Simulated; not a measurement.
# Sm2S4Rb2, r2SCAN: a self-consistent calculation at fixed positions

Program: an electronic-structure code (development build), plane waves with its own PAW datasets. The cell is a slab in vacuum. It was generated, and needn't be a real material.

## Input

Lengths are in Å, energies in eV and positions fractional. Keys for the starting density, mixing and convergence are left out.

```yaml
crystal:
  lattice:
    - [3.993154, 0.0, 0.0]
    - [-1.967537, -7.563664, 0.0]
    - [0.0, 0.0, 15.220677]
  atoms:
    - { symbol: Sm, position: [0.763434, 0.4677, 0.138453] }
    - { symbol: Sm, position: [0.195677, 0.40725, 0.357502] }
    - { symbol: S, position: [0.398343, 0.670166, 0.082771] }
    - { symbol: S, position: [0.82905, 0.581449, 0.317007] }
    - { symbol: S, position: [0.188049, 0.251565, 0.202248] }
    - { symbol: S, position: [0.578605, 0.156036, 0.433322] }
    - { symbol: Rb, position: [0.036978, 0.981438, 0.027432] }
    - { symbol: Rb, position: [0.447092, 0.939138, 0.256065] }
kpoints:
  mp_grid: { grid: [5, 3, 1], shift: [0.0, 0.5, 0.0] }
magnetization:
  spin_polarized: false
scf:
  occupations: { method: fermi_dirac, width: 0.0142 }
  lower_state_search: standard
hamiltonian:
  pseudopotentials: { kind: paw }
  xc: r2scan
basis:
  ecutwfc: 500
```

## Result

- Free energy: -26696.9331 eV per cell, -3337.1166 eV per atom (its zero depends on the PAW datasets)
- Energy extrapolated to zero smearing: -26696.9287 eV per cell
- Valence electrons: 74
- k-points at the start of the run: 8
- Spin: not polarised

Electrons near each atom are the smooth valence density's integral over a sphere (radii in Å: Sm 1.40, S 1.32, Rb 1.40). The spheres may overlap, only waves up to 11 Å⁻¹ are summed, and the values aren't ionic charges.

| Atom | Electrons |
|---|---|
| Sm 1 | 13.77 |
| Sm 2 | 13.85 |
| S 3 | 5.42 |
| S 4 | 5.59 |
| S 5 | 5.46 |
| S 6 | 5.12 |
| Rb 7 | 7.47 |
| Rb 8 | 7.50 |

Long-wave Fourier components of the smooth valence density, as the integral over the cell of the density times exp(-iG·r), in electrons:

| h k l | d, Å | Re | Im |
|---|---|---|---|
| 0 0 1 | 15.221 | 7.29 | -50.4 |
| 0 0 2 | 7.610 | -7.64 | -2.07 |
| 0 1 0 | 7.564 | -15.2 | -9.29 |
| 0 1 1 | 6.773 | -5.18 | 24.7 |
| 0 1 -1 | 6.773 | 9.38 | -5.89 |
| 0 1 2 | 5.365 | 14.5 | 3.26 |
| 0 1 -2 | 5.365 | 1.44 | 1.20 |
| 0 0 3 | 5.074 | 6.20 | -13.3 |
| 0 1 3 | 4.213 | -0.79 | 14.4 |
| 0 1 -3 | 4.213 | 5.81 | -7.16 |
| 1 0 0 | 3.865 | 1.40 | -3.15 |
| 1 -1 0 | 3.857 | -1.10 | -1.77 |
| 0 0 4 | 3.805 | -11.4 | -5.12 |
| 0 2 0 | 3.782 | 17.5 | 9.02 |

This state isn't known to be the ground state. Spin polarisation was switched off, and a magnetic state may lie much lower.
